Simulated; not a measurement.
# K4Ge2Ga2N2, r2SCAN: a self-consistent calculation at fixed positions

Program: an electronic-structure code (development build), plane waves with its own PAW datasets. The cell is a known structure type with other elements put in, at an estimated volume. It was generated, and needn't be a real material.

## Input

Lengths are in Å, energies in eV and positions fractional. Keys for the starting density, mixing and convergence are left out.

```yaml
crystal:
  lattice:
    - [7.267369, 0.0, 0.0]
    - [0.0, 4.220668, 0.0]
    - [-3.019983, 0.0, 8.835754]
  atoms:
    - { symbol: K, position: [0.7962, 0.25, 0.0384] }
    - { symbol: K, position: [0.2038, 0.75, 0.9616] }
    - { symbol: K, position: [0.8108, 0.25, 0.6173] }
    - { symbol: K, position: [0.1892, 0.75, 0.3827] }
    - { symbol: Ge, position: [0.3403, 0.25, 0.7034] }
    - { symbol: Ge, position: [0.6597, 0.75, 0.2966] }
    - { symbol: Ga, position: [0.4609, 0.25, 0.2464] }
    - { symbol: Ga, position: [0.5391, 0.75, 0.7536] }
    - { symbol: "N", position: [0.185, 0.25, 0.174] }
    - { symbol: "N", position: [0.815, 0.75, 0.826] }
kpoints:
  mp_grid: { grid: [3, 4, 2], shift: [0.5, 0.5, 0.0] }
magnetization:
  spin_polarized: false
scf:
  occupations: { method: gaussian, width: 0.1137 }
  lower_state_search: "off"
hamiltonian:
  pseudopotentials: { kind: paw }
  xc: r2scan
basis:
  ecutwfc: 500
```

## Result

- Free energy: -23123.8817 eV per cell, -2312.3882 eV per atom (its zero depends on the PAW datasets)
- Energy extrapolated to zero smearing: -23123.8192 eV per cell
- Valence electrons: 100
- k-points at the start of the run: 8
- Spin: not polarised

Electrons near each atom are the smooth valence density's integral over a sphere (radii in Å: K 1.40, Ge 1.40, Ga 1.40, N 1.02). The spheres may overlap, only waves up to 11 Å⁻¹ are summed, and the values aren't ionic charges.

| Atom | Electrons |
|---|---|
| K 1 | 7.84 |
| K 2 | 7.84 |
| K 3 | 7.84 |
| K 4 | 7.84 |
| Ge 5 | 12.79 |
| Ge 6 | 12.79 |
| Ga 7 | 12.32 |
| Ga 8 | 12.32 |
| N 9 | 4.58 |
| N 10 | 4.58 |

Long-wave Fourier components of the smooth valence density, as its integral over the cell times exp(-iG·r), in electrons:

| h k l | d, Å | Re | Im |
|---|---|---|---|
| 0 0 1 | 8.836 | 1.22 | 0.00 |
| 1 0 0 | 6.877 | -22.9 | 0.00 |
| 1 0 -1 | 6.550 | 4.27 | 0.00 |
| 1 0 1 | 4.735 | 6.06 | 0.00 |
| 1 0 -2 | 4.424 | 32.6 | 0.00 |
| 0 0 2 | 4.418 | -32.8 | 0.00 |
| 0 1 1 | 3.808 | -1.49 | 0.00 |
| 0 1 -1 | 3.808 | 1.49 | 0.00 |
| 2 0 -1 | 3.625 | 15.6 | 0.00 |
| 1 1 0 | 3.597 | -8.01 | 0.00 |
| 1 -1 0 | 3.597 | 8.01 | 0.00 |
| 1 1 -1 | 3.548 | -2.97 | 0.00 |
| 1 -1 -1 | 3.548 | 2.97 | 0.00 |
| 2 0 0 | 3.438 | -14.7 | 0.00 |

This state isn't known to be the ground state.
